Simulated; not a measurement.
# Ni2Hf4, PBE: a self-consistent calculation at fixed positions

Program: an electronic-structure code (development build), plane waves with its own PAW datasets. The cell is disordered. It was generated, and needn't be a real material.

## Input

Lengths are in Å, energies in eV and positions fractional. Keys for the starting density, mixing and convergence are left out.

```yaml
crystal:
  lattice:
    - [4.796107, -0.290337, 0.044079]
    - [-0.444993, 4.62216, -0.417735]
    - [-0.678996, -0.133677, 5.313236]
  atoms:
    - { symbol: Ni, position: [0.229376, 0.459801, 0.577632] }
    - { symbol: Ni, position: [0.490953, 0.592135, 0.077587] }
    - { symbol: Hf, position: [0.956178, 0.360209, 0.961441] }
    - { symbol: Hf, position: [0.175649, 0.958952, 0.278728] }
    - { symbol: Hf, position: [0.757946, 0.680494, 0.561248] }
    - { symbol: Hf, position: [0.393275, 0.024226, 0.807648] }
kpoints:
  mp_grid: { grid: [4, 4, 4], shift: [0.5, 0.5, 0.5] }
magnetization:
  spin_polarized: false
scf:
  occupations: { method: fermi_dirac }
  lower_state_search: "off"
hamiltonian:
  pseudopotentials: { kind: paw }
  xc: pbe
basis:
  ecutwfc: 420
```

## Result

- Free energy: -74563.6045 eV per cell, -12427.2674 eV per atom (its zero depends on the PAW datasets)
- Energy extrapolated to zero smearing: -74563.4918 eV per cell
- Valence electrons: 140
- k-points at the start of the run: 32
- Spin: not polarised

Electrons near each atom are the smooth valence density's integral over a sphere (radii in Å: Ni 1.38, Hf 1.40). The spheres may overlap, only waves up to 11 Å⁻¹ are summed, and the values aren't ionic charges.

| Atom | Electrons |
|---|---|
| Ni 1 | 17.87 |
| Ni 2 | 17.73 |
| Hf 3 | 24.15 |
| Hf 4 | 24.09 |
| Hf 5 | 24.04 |
| Hf 6 | 24.23 |

Long-wave Fourier components of the smooth valence density, as its integral over the cell times exp(-iG·r), in electrons:

| h k l | d, Å | Re | Im |
|---|---|---|---|
| 0 0 1 | 5.282 | 4.92 | 12.7 |
| 1 0 0 | 4.703 | 0.84 | -22.0 |
| 0 1 0 | 4.571 | -9.37 | 9.83 |
| 1 0 -1 | 3.773 | 3.54 | 8.41 |
| 0 1 -1 | 3.686 | -9.48 | -15.0 |
| 1 -1 0 | 3.597 | 5.65 | -7.81 |
| 1 0 1 | 3.300 | -11.7 | -11.1 |
| 0 1 1 | 3.265 | 10.3 | -27.9 |
| 1 1 0 | 3.031 | -20.1 | -38.5 |
| 1 -1 -1 | 2.982 | -17.9 | 27.3 |
| 1 -1 1 | 2.964 | -31.0 | -5.76 |
| 1 1 -1 | 2.842 | 22.4 | 13.2 |
| 0 0 2 | 2.641 | 13.0 | -8.63 |
| 1 1 1 | 2.458 | 7.00 | -59.5 |

This state isn't known to be the ground state.
